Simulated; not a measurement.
# VK3O8C, r2SCAN: a self-consistent calculation at fixed positions

Program: an electronic-structure code (development build), plane waves with its own PAW datasets. The cell is strained, with displaced atoms. It was generated, and needn't be a real material.

## Input

Lengths are in Å, energies in eV and positions fractional. Keys for the starting density, mixing and convergence are left out.

```yaml
crystal:
  lattice:
    - [4.622873, 4.776662, -0.013568]
    - [4.625457, -4.779164, 0.007288]
    - [3.128703, 0.009705, -4.83529]
  atoms:
    - { symbol: V, position: [0.412454, 0.414112, 0.796509] }
    - { symbol: K, position: [0.003837, 0.006135, 0.716182] }
    - { symbol: K, position: [0.769487, 0.335122, 0.154338] }
    - { symbol: K, position: [0.326899, 0.76943, 0.164059] }
    - { symbol: O, position: [0.308602, 0.308372, 0.136936] }
    - { symbol: O, position: [0.667677, 0.666992, 0.723305] }
    - { symbol: O, position: [0.665117, 0.662866, 0.341781] }
    - { symbol: O, position: [0.922937, 0.928917, 0.301493] }
    - { symbol: O, position: [0.444437, 0.161637, 0.70183] }
    - { symbol: O, position: [0.165554, 0.44889, 0.696609] }
    - { symbol: O, position: [0.647705, 0.232012, 0.732046] }
    - { symbol: O, position: [0.230725, 0.642991, 0.73536] }
    - { symbol: C, position: [0.755181, 0.752217, 0.445972] }
kpoints:
  mp_grid: { grid: [3, 3, 4], shift: [0.5, 0.0, 0.5] }
magnetization:
  spin_polarized: false
scf:
  occupations: { method: gaussian, width: 0.0928 }
  lower_state_search: "off"
hamiltonian:
  pseudopotentials: { kind: paw }
  xc: r2scan
basis:
  ecutwfc: 500
```

## Result

- Free energy: -12346.9301 eV per cell, -949.7639 eV per atom (its zero depends on the PAW datasets)
- Energy extrapolated to zero smearing: -12346.9301 eV per cell
- Valence electrons: 92
- k-points at the start of the run: 18
- Spin: not polarised

Electrons near each atom are the smooth valence density's integral over a sphere (radii in Å: V 1.40, K 1.40, O 0.95, C 1.06). The spheres may overlap, only waves up to 11 Å⁻¹ are summed, and the values aren't ionic charges.

| Atom | Electrons |
|---|---|
| V 1 | 13.64 |
| K 2 | 7.80 |
| K 3 | 7.82 |
| K 4 | 7.82 |
| O 5 | 5.68 |
| O 6 | 5.89 |
| O 7 | 6.00 |
| O 8 | 5.86 |
| O 9 | 5.63 |
| O 10 | 5.68 |
| O 11 | 5.62 |
| O 12 | 5.67 |
| C 13 | 5.68 |

Long-wave Fourier components of the smooth valence density, as the integral over the cell of the density times exp(-iG·r), in electrons:

| h k l | d, Å | Re | Im |
|---|---|---|---|
| 0 1 0 | 6.033 | -12.8 | -2.60 |
| 1 0 0 | 6.016 | -12.3 | -2.62 |
| 1 0 1 | 4.923 | 6.54 | -17.1 |
| 0 1 1 | 4.910 | 6.66 | -17.5 |
| 0 0 1 | 4.833 | -0.28 | 16.4 |
| 1 -1 0 | 4.778 | 17.9 | 0.02 |
| 1 1 1 | 4.418 | -12.6 | 1.73 |
| 1 1 0 | 3.881 | 11.7 | 12.9 |
| 1 -1 1 | 3.405 | -6.96 | 4.06 |
| 1 -1 -1 | 3.390 | -6.44 | -4.70 |
| 2 0 1 | 3.245 | 7.12 | 21.6 |
| 0 2 1 | 3.243 | 7.60 | 21.9 |
| 0 1 -1 | 3.177 | -14.0 | -0.38 |
| 1 0 -1 | 3.168 | -13.6 | -0.10 |

This state isn't known to be the ground state.
